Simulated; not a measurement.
# NiScO2, PBE: a self-consistent calculation at fixed positions

Program: an electronic-structure code (development build), plane waves with its own PAW datasets. The cell is a known structure type with other elements put in, then strained and with its atoms displaced. It was generated, and needn't be a real material.

## Input

Lengths are in Å, energies in eV and positions fractional. Keys for the starting density, mixing and convergence are left out.

```yaml
crystal:
  lattice:
    - [2.950369, -0.065073, 0.058326]
    - [-1.53154, 2.566777, -0.048514]
    - [0.137482, -1.727766, 5.0659]
  atoms:
    - { symbol: Ni, position: [0.461001, 0.980465, 0.486205] }
    - { symbol: Sc, position: [0.039818, 0.990022, 0.001379] }
    - { symbol: O, position: [0.302668, 0.551377, 0.816665] }
    - { symbol: O, position: [0.679444, 0.47584, 0.228131] }
kpoints:
  mp_grid: { grid: [7, 7, 4], shift: [0.0, 0.0, 0.5] }
magnetization:
  spin_polarized: false
scf:
  occupations: { method: fermi_dirac }
  lower_state_search: "off"
hamiltonian:
  pseudopotentials: { kind: paw }
  xc: pbe
basis:
  ecutwfc: 420
```

## Result

- Free energy: -9111.5982 eV per cell, -2277.8995 eV per atom (its zero depends on the PAW datasets)
- Energy extrapolated to zero smearing: -9111.5062 eV per cell
- Valence electrons: 41
- k-points at the start of the run: 98
- Spin: not polarised

Electrons near each atom are the smooth valence density's integral over a sphere (radii in Å: Ni 1.38, Sc 1.40, O 0.95). The spheres may overlap, only waves up to 11 Å⁻¹ are summed, and the values aren't ionic charges.

| Atom | Electrons |
|---|---|
| Ni 1 | 17.48 |
| Sc 2 | 11.25 |
| O 3 | 5.85 |
| O 4 | 5.84 |

Long-wave Fourier components of the smooth valence density, as its integral over the cell times exp(-iG·r), in electrons:

| h k l | d, Å | Re | Im |
|---|---|---|---|
| 0 0 1 | 5.050 | -4.34 | -1.88 |
| 1 -1 0 | 2.542 | -6.03 | -3.02 |
| 0 0 2 | 2.525 | 11.4 | 3.92 |
| 0 1 -1 | 2.503 | -7.30 | -0.04 |
| 1 -1 1 | 2.488 | 10.1 | 0.84 |
| 1 0 0 | 2.477 | -9.68 | -4.50 |
| 0 1 0 | 2.392 | 9.80 | 2.43 |
| 1 0 -1 | 2.355 | 9.44 | -0.80 |
| 0 1 -2 | 2.119 | 21.6 | 1.01 |
| 1 0 1 | 2.112 | 19.8 | 2.05 |
| 1 -1 -1 | 2.101 | 21.5 | 0.89 |
| 1 -1 2 | 2.013 | -10.3 | -3.90 |
| 0 1 1 | 1.930 | -9.05 | -1.29 |
| 1 0 -2 | 1.904 | -7.40 | -1.93 |

This state isn't known to be the ground state.
